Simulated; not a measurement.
# PrPt5Ga2H2Sr, a composed functional: a self-consistent calculation at fixed positions

Program: an electronic-structure code (development build), plane waves with its own PAW datasets. The cell is a stack of two films. It was generated, and needn't be a real material.

## Input

Lengths are in Å, energies in eV and positions fractional. Keys for the starting density, mixing and convergence are left out.

```yaml
crystal:
  lattice:
    - [4.481113, -0.008742, -0.090478]
    - [0.010005, -5.277082, 0.071771]
    - [-0.190892, -0.1323, 9.445975]
  atoms:
    - { symbol: Pr, position: [0.507837, 0.248758, 0.086984] }
    - { symbol: Pt, position: [0.12364, 0.066939, 0.364178] }
    - { symbol: Pt, position: [0.109225, 0.539503, 0.349319] }
    - { symbol: Pt, position: [0.096799, 0.76326, 0.090002] }
    - { symbol: Pt, position: [0.657328, 0.784419, 0.265943] }
    - { symbol: Pt, position: [0.551999, 0.280119, 0.448424] }
    - { symbol: Ga, position: [0.809404, 0.42056, 0.754689] }
    - { symbol: Ga, position: [0.340657, 0.575194, 0.872165] }
    - { symbol: H, position: [0.837482, 0.128093, 0.754349] }
    - { symbol: H, position: [0.316942, 0.90753, 0.869786] }
    - { symbol: Sr, position: [0.338082, 0.053738, 0.627706] }
kpoints:
  mp_grid: { grid: [4, 4, 2], shift: [0.0, 0.0, 0.0] }
magnetization:
  spin_polarized: true
scf:
  occupations: { method: methfessel_paxton, width: 0.1411 }
hamiltonian:
  pseudopotentials: { kind: paw }
  xc:
    exchange: { pbe: { weight: 1.0, kappa: 0.876, mu: 0.1484 } }
    correlation: { pbe: { weight: 1.0, beta: 0.0835 } }
basis:
  ecutwfc: 420
```

## Result

- Free energy: -79873.1710 eV per cell, -7261.1974 eV per atom (its zero depends on the PAW datasets)
- Energy extrapolated to zero smearing: -79873.1656 eV per cell
- Valence electrons: 141
- k-points at the start of the run: 20
- Spin: collinear
- Total spin moment of the cell: about 2.2 μB

Electrons near each atom are the smooth valence density's integral over a sphere (radii in Å: Pr 1.40, Pt 1.40, Ga 1.40, H 0.66, Sr 1.40). The spheres may overlap, only waves up to 11 Å⁻¹ are summed, and the values aren't ionic charges. The spin moments are the program's own, from other spheres that don't overlap.

| Atom | Electrons | Spin moment, μB |
|---|---|---|
| Pr 1 | 10.37 | 2.09 |
| Pt 2 | 17.23 | -0.01 |
| Pt 3 | 17.09 | -0.03 |
| Pt 4 | 16.87 | -0.03 |
| Pt 5 | 16.95 | -0.07 |
| Pt 6 | 17.30 | 0.00 |
| Ga 7 | 12.06 | 0.00 |
| Ga 8 | 12.17 | 0.00 |
| H 9 | 0.69 | 0.00 |
| H 10 | 0.61 | 0.00 |
| Sr 11 | 8.54 | 0.00 |

Long-wave Fourier components of the smooth valence density, as its integral over the cell times exp(-iG·r), in electrons:

| h k l | d, Å | Re | Im |
|---|---|---|---|
| 0 0 1 | 9.438 | -11.3 | -34.8 |
| 0 1 0 | 5.276 | -10.8 | 0.24 |
| 0 0 2 | 4.719 | -11.3 | 24.3 |
| 0 1 1 | 4.660 | 6.44 | 11.5 |
| 0 1 -1 | 4.551 | -22.7 | 35.9 |
| 1 0 0 | 4.478 | -2.37 | -15.1 |
| 1 0 -1 | 4.111 | 6.54 | 5.75 |
| 1 0 1 | 3.984 | -3.73 | -11.2 |
| 0 1 2 | 3.567 | 12.2 | -30.5 |
| 0 1 -2 | 3.470 | 0.61 | 1.38 |
| 1 1 0 | 3.422 | 6.04 | 12.1 |
| 1 -1 0 | 3.406 | -7.55 | -20.9 |
| 1 0 -2 | 3.316 | -17.9 | -18.4 |
| 1 -1 -1 | 3.255 | -4.19 | 17.6 |

This state isn't known to be the ground state. An open f shell has many self-consistent states, and a run often ends in a higher one.
